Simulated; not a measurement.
# Cu4Er3Sn4, a composed functional: a self-consistent calculation at fixed positions

Program: an electronic-structure code (development build), plane waves with its own PAW datasets. The cell is a known structure type with other elements put in, at an estimated volume. It was generated, and needn't be a real material.

## Input

Lengths are in Å, energies in eV and positions fractional. Keys for the starting density, mixing and convergence are left out.

```yaml
crystal:
  lattice:
    - [0.0, 0.0, 4.330027]
    - [0.0, -6.863576, 0.0]
    - [7.189281, 3.431788, -2.165014]
  atoms:
    - { symbol: Cu, position: [0.3288, 0.1448, 0.6576] }
    - { symbol: Cu, position: [0.6712, 0.8552, 0.3424] }
    - { symbol: Cu, position: [0.3288, 0.5128, 0.6576] }
    - { symbol: Cu, position: [0.6712, 0.4872, 0.3424] }
    - { symbol: Er, position: [0.1324, 0.1324, 0.2648] }
    - { symbol: Er, position: [0.8676, 0.8676, 0.7352] }
    - { symbol: Sn, position: [0.217, 0.717, 0.434] }
    - { symbol: Sn, position: [0.783, 0.283, 0.566] }
    - { symbol: Er, position: [0.0, 0.5, 0.0] }
    - { symbol: Sn, position: [0.5, 0.808, 0.0] }
    - { symbol: Sn, position: [0.5, 0.192, 0.0] }
kpoints:
  mp_grid: { grid: [4, 3, 3], shift: [0.5, 0.0, 0.0] }
magnetization:
  spin_polarized: false
scf:
  occupations: { method: fermi_dirac, width: 0.1035 }
hamiltonian:
  pseudopotentials: { kind: paw }
  xc: { exchange: r2scan, correlation: pbe }
basis:
  ecutwfc: 500
```

## Result

- Free energy: -86964.5327 eV per cell, -7905.8666 eV per atom (its zero depends on the PAW datasets)
- Energy extrapolated to zero smearing: -86963.9202 eV per cell
- Valence electrons: 198
- k-points at the start of the run: 18 (the crystal's symmetry wasn't imposed)
- Spin: not polarised

Electrons near each atom are the smooth valence density's integral over a sphere (radii in Å: Cu 1.40, Er 1.40, Sn 1.40). The spheres may overlap, only waves up to 11 Å⁻¹ are summed, and the values aren't ionic charges.

| Atom | Electrons |
|---|---|
| Cu 1 | 18.71 |
| Cu 2 | 18.71 |
| Cu 3 | 18.71 |
| Cu 4 | 18.71 |
| Er 5 | 20.00 |
| Er 6 | 20.00 |
| Sn 7 | 12.58 |
| Sn 8 | 12.58 |
| Er 9 | 19.97 |
| Sn 10 | 12.61 |
| Sn 11 | 12.61 |

Long-wave Fourier components of the smooth valence density, as its integral over the cell times exp(-iG·r), in electrons:

| h k l | d, Å | Re | Im |
|---|---|---|---|
| 0 0 1 | 7.189 | -21.0 | 0.00 |
| 0 1 0 | 6.194 | -3.14 | 0.00 |
| 0 1 -1 | 6.194 | -3.14 | 0.00 |
| 1 0 -1 | 4.146 | -7.15 | 0.00 |
| 1 0 0 | 4.146 | -7.15 | 0.00 |
| 0 1 1 | 3.930 | 1.01 | 0.00 |
| 0 1 -2 | 3.930 | 1.02 | 0.00 |
| 1 1 -1 | 3.662 | 15.8 | 0.00 |
| 1 -1 0 | 3.662 | 15.8 | 0.00 |
| 0 0 2 | 3.595 | -8.95 | 0.00 |
| 0 2 -1 | 3.432 | 10.0 | 0.00 |
| 1 1 -2 | 3.263 | -21.6 | 0.00 |
| 1 -1 -1 | 3.263 | -21.7 | 0.00 |
| 1 1 0 | 3.263 | -21.6 | 0.00 |

This state isn't known to be the ground state.
